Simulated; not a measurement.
# In6Ni4, BLYP: a self-consistent calculation at fixed positions

Program: an electronic-structure code (development build), plane waves with its own PAW datasets. The cell is a slab in vacuum. It was generated, and needn't be a real material.

## Input

Lengths are in Å, energies in eV and positions fractional. Keys for the starting density, mixing and convergence are left out.

```yaml
crystal:
  lattice:
    - [7.697425, 0.0, 0.0]
    - [-0.064331, 5.235597, 0.0]
    - [0.0, 0.0, 19.45154139]
  atoms:
    - { symbol: In, position: [0.249901, 0.00947, 0.44095287] }
    - { symbol: In, position: [0.761985, 0.021517, 0.54907418] }
    - { symbol: In, position: [0.605111, 0.684209, 0.4456723] }
    - { symbol: In, position: [0.068852, 0.635111, 0.54365879] }
    - { symbol: In, position: [0.904796, 0.362061, 0.44869314] }
    - { symbol: In, position: [0.40248, 0.393523, 0.53227343] }
    - { symbol: Ni, position: [0.626318, 0.1895, 0.43698337] }
    - { symbol: Ni, position: [0.059995, 0.04888, 0.56301664] }
    - { symbol: Ni, position: [0.902861, 0.794137, 0.44798557] }
    - { symbol: Ni, position: [0.419525, 0.849952, 0.53949873] }
kpoints:
  mp_grid: { grid: [3, 4, 1], shift: [0.5, 0.0, 0.0] }
magnetization:
  spin_polarized: false
scf:
  occupations: { method: fermi_dirac, width: 0.0141 }
  lower_state_search: "off"
hamiltonian:
  pseudopotentials: { kind: paw }
  xc: blyp
efield:
  axis: 3
  dipole_correction: true
  amplitude: 0.248
basis:
  ecutwfc: 420
```

## Result

- Free energy: -57070.1119 eV per cell, -5707.0112 eV per atom (its zero depends on the PAW datasets)
- Energy extrapolated to zero smearing: -57070.1078 eV per cell
- Valence electrons: 150
- k-points at the start of the run: 7
- Spin: not polarised

Electrons near each atom are the smooth valence density's integral over a sphere (radii in Å: In 1.40, Ni 1.38). The spheres may overlap, only waves up to 11 Å⁻¹ are summed, and the values aren't ionic charges.

| Atom | Electrons |
|---|---|
| In 1 | 11.50 |
| In 2 | 11.70 |
| In 3 | 11.78 |
| In 4 | 11.83 |
| In 5 | 11.84 |
| In 6 | 11.61 |
| Ni 7 | 17.67 |
| Ni 8 | 17.75 |
| Ni 9 | 17.95 |
| Ni 10 | 17.69 |

Long-wave Fourier components of the smooth valence density, as the integral over the cell of the density times exp(-iG·r), in electrons:

| h k l | d, Å | Re | Im |
|---|---|---|---|
| 0 0 1 | 19.451 | -140 | -4.47 |
| 0 0 2 | 9.726 | 113 | 7.44 |
| 1 0 0 | 7.697 | 5.39 | 9.59 |
| 1 0 1 | 7.157 | 7.17 | -4.80 |
| 1 0 -1 | 7.157 | -16.2 | -12.4 |
| 0 0 3 | 6.484 | -75.5 | -7.96 |
| 1 0 2 | 6.035 | -19.5 | -0.41 |
| 1 0 -2 | 6.035 | 23.8 | 12.1 |
| 0 1 0 | 5.236 | 30.3 | 9.82 |
| 0 1 1 | 5.056 | -29.9 | -5.93 |
| 0 1 -1 | 5.056 | -25.7 | -13.8 |
| 1 0 3 | 4.959 | 29.6 | 4.56 |
| 1 0 -3 | 4.959 | -27.3 | -8.36 |
| 0 0 4 | 4.863 | 33.7 | 5.93 |

This state isn't known to be the ground state. Spin polarisation was switched off, and a magnetic state may lie much lower.
